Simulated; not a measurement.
# K2Br2F8, r2SCAN: a self-consistent calculation at fixed positions

Program: an electronic-structure code (development build), plane waves with its own PAW datasets. The cell is a known structure type with other elements put in, at an estimated volume. It was generated, and needn't be a real material.

## Input

Lengths are in Å, energies in eV and positions fractional. Keys for the starting density, mixing and convergence are left out.

```yaml
crystal:
  lattice:
    - [0.0, 6.661537, 0.0]
    - [5.404097, 0.0, 0.0]
    - [2.702048, 3.330768, -6.013536]
  atoms:
    - { symbol: K, position: [0.21714, 0.21714, 0.56572] }
    - { symbol: K, position: [0.78286, 0.78286, 0.43428] }
    - { symbol: Br, position: [0.5, 0.0, 0.0] }
    - { symbol: Br, position: [0.0, 0.5, 0.0] }
    - { symbol: F, position: [0.34482, 0.84482, 0.31036] }
    - { symbol: F, position: [0.65518, 0.15518, 0.68964] }
    - { symbol: F, position: [0.30439, 0.611, 0.778] }
    - { symbol: F, position: [0.91761, 0.611, 0.778] }
    - { symbol: F, position: [0.69561, 0.389, 0.222] }
    - { symbol: F, position: [0.08239, 0.389, 0.222] }
    - { symbol: F, position: [0.7777, 0.0, 0.0] }
    - { symbol: F, position: [0.2223, 0.0, 0.0] }
kpoints:
  mp_grid: { grid: [3, 4, 3], shift: [0.0, 0.5, 0.0] }
magnetization:
  spin_polarized: false
scf:
  occupations: { method: fermi_dirac }
  lower_state_search: "off"
hamiltonian:
  pseudopotentials: { kind: paw }
  xc: r2scan
basis:
  ecutwfc: 500
```

## Result

- Free energy: -15145.6300 eV per cell, -1262.1358 eV per atom (its zero depends on the PAW datasets)
- Energy extrapolated to zero smearing: -15145.6300 eV per cell
- Valence electrons: 88
- k-points at the start of the run: 12
- Spin: not polarised

Electrons near each atom are the smooth valence density's integral over a sphere (radii in Å: K 1.40, Br 1.40, F 0.96). The spheres may overlap, only waves up to 11 Å⁻¹ are summed, and the values aren't ionic charges.

| Atom | Electrons |
|---|---|
| K 1 | 7.77 |
| K 2 | 7.77 |
| Br 3 | 6.96 |
| Br 4 | 6.99 |
| F 5 | 6.72 |
| F 6 | 6.72 |
| F 7 | 6.72 |
| F 8 | 6.72 |
| F 9 | 6.72 |
| F 10 | 6.72 |
| F 11 | 6.73 |
| F 12 | 6.73 |

Long-wave Fourier components of the smooth valence density, as its integral over the cell times exp(-iG·r), in electrons:

| h k l | d, Å | Re | Im |
|---|---|---|---|
| 0 0 1 | 6.013 | 10.1 | 0.00 |
| 1 0 0 | 5.827 | 4.92 | 0.00 |
| 1 0 1 | 5.827 | 4.92 | 0.00 |
| 0 1 1 | 4.929 | 3.16 | 0.00 |
| 0 1 0 | 4.929 | 3.16 | 0.00 |
| 1 1 1 | 4.197 | -14.2 | 0.00 |
| 1 -1 0 | 4.197 | -14.2 | 0.00 |
| 1 1 2 | 3.442 | -11.6 | 0.00 |
| 1 -1 -1 | 3.442 | -11.6 | 0.00 |
| 1 1 0 | 3.442 | -11.6 | 0.00 |
| 1 -1 1 | 3.442 | -11.6 | 0.00 |
| 1 0 -1 | 3.435 | 2.83 | 0.00 |
| 1 0 2 | 3.435 | 2.83 | 0.00 |
| 2 0 1 | 3.331 | 0.51 | 0.00 |

This state isn't known to be the ground state.
